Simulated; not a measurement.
# SrAu5, r2SCANh: a self-consistent calculation at fixed positions

Program: an electronic-structure code (development build), plane waves with its own PAW datasets. The cell is strained, with displaced atoms. It was generated, and needn't be a real material.

## Input

Lengths are in Å, energies in eV and positions fractional. Keys for the starting density, mixing and convergence are left out.

```yaml
crystal:
  lattice:
    - [2.767035, 4.962949, -0.137434]
    - [-2.948878, 5.067937, -0.171012]
    - [0.027545, -0.146085, 4.632075]
  atoms:
    - { symbol: Sr, position: [0.984086, 0.009767, 0.979508] }
    - { symbol: Au, position: [0.40169, 0.309757, 0.030435] }
    - { symbol: Au, position: [0.600176, 0.716274, 0.938933] }
    - { symbol: Au, position: [0.535038, 0.49981, 0.494408] }
    - { symbol: Au, position: [0.472626, 0.022797, 0.564658] }
    - { symbol: Au, position: [0.015201, 0.482515, 0.517548] }
kpoints:
  mp_grid: { grid: [2, 2, 3], shift: [0, 0, 0] }
magnetization:
  spin_polarized: false
scf:
  occupations: { method: cold, width: 0.029 }
hamiltonian:
  pseudopotentials: { kind: paw }
  xc: r2scanh
basis:
  ecutwfc: 500
```

## Result

The hybrid ran on the mesh above. Its free energy and density were then corrected to a 4×4×4 mesh, by adding the change that an r2SCAN run showed between the two meshes.

- Free energy: -69367.4471 eV per cell, -11561.2412 eV per atom (its zero depends on the PAW datasets)
- Valence electrons: 105
- k-points at the start of the run: 8
- Spin: not polarised

Electrons near each atom are the smooth valence density's integral over a sphere (radii in Å: Sr 1.40, Au 1.40). The spheres may overlap, only waves up to 11 Å⁻¹ are summed, and the values aren't ionic charges.

| Atom | Electrons |
|---|---|
| Sr 1 | 7.99 |
| Au 2 | 17.97 |
| Au 3 | 18.12 |
| Au 4 | 18.02 |
| Au 5 | 18.10 |
| Au 6 | 17.88 |

Long-wave Fourier components of the smooth valence density, as the integral over the cell of the density times exp(-iG·r), in electrons:

| h k l | d, Å | Re | Im |
|---|---|---|---|
| 0 1 0 | 5.040 | -18.0 | -3.75 |
| 1 1 0 | 5.006 | -19.3 | -2.96 |
| 1 0 0 | 4.887 | -33.8 | 0.10 |
| 0 0 1 | 4.625 | -8.68 | 10.9 |
| 1 1 -1 | 3.507 | 2.67 | 12.9 |
| 0 1 -1 | 3.478 | 18.5 | -2.02 |
| 1 0 -1 | 3.396 | -0.23 | 5.07 |
| 0 1 1 | 3.342 | 5.82 | 7.33 |
| 1 0 1 | 3.324 | -6.59 | -3.70 |
| 1 1 1 | 3.297 | 15.9 | -2.73 |
| 1 2 0 | 2.928 | 15.8 | 1.22 |
| 1 -1 0 | 2.856 | 11.1 | -1.60 |
| 2 1 0 | 2.837 | 11.9 | 6.73 |
| 1 2 -1 | 2.543 | 31.3 | -7.43 |

This state isn't known to be the ground state.
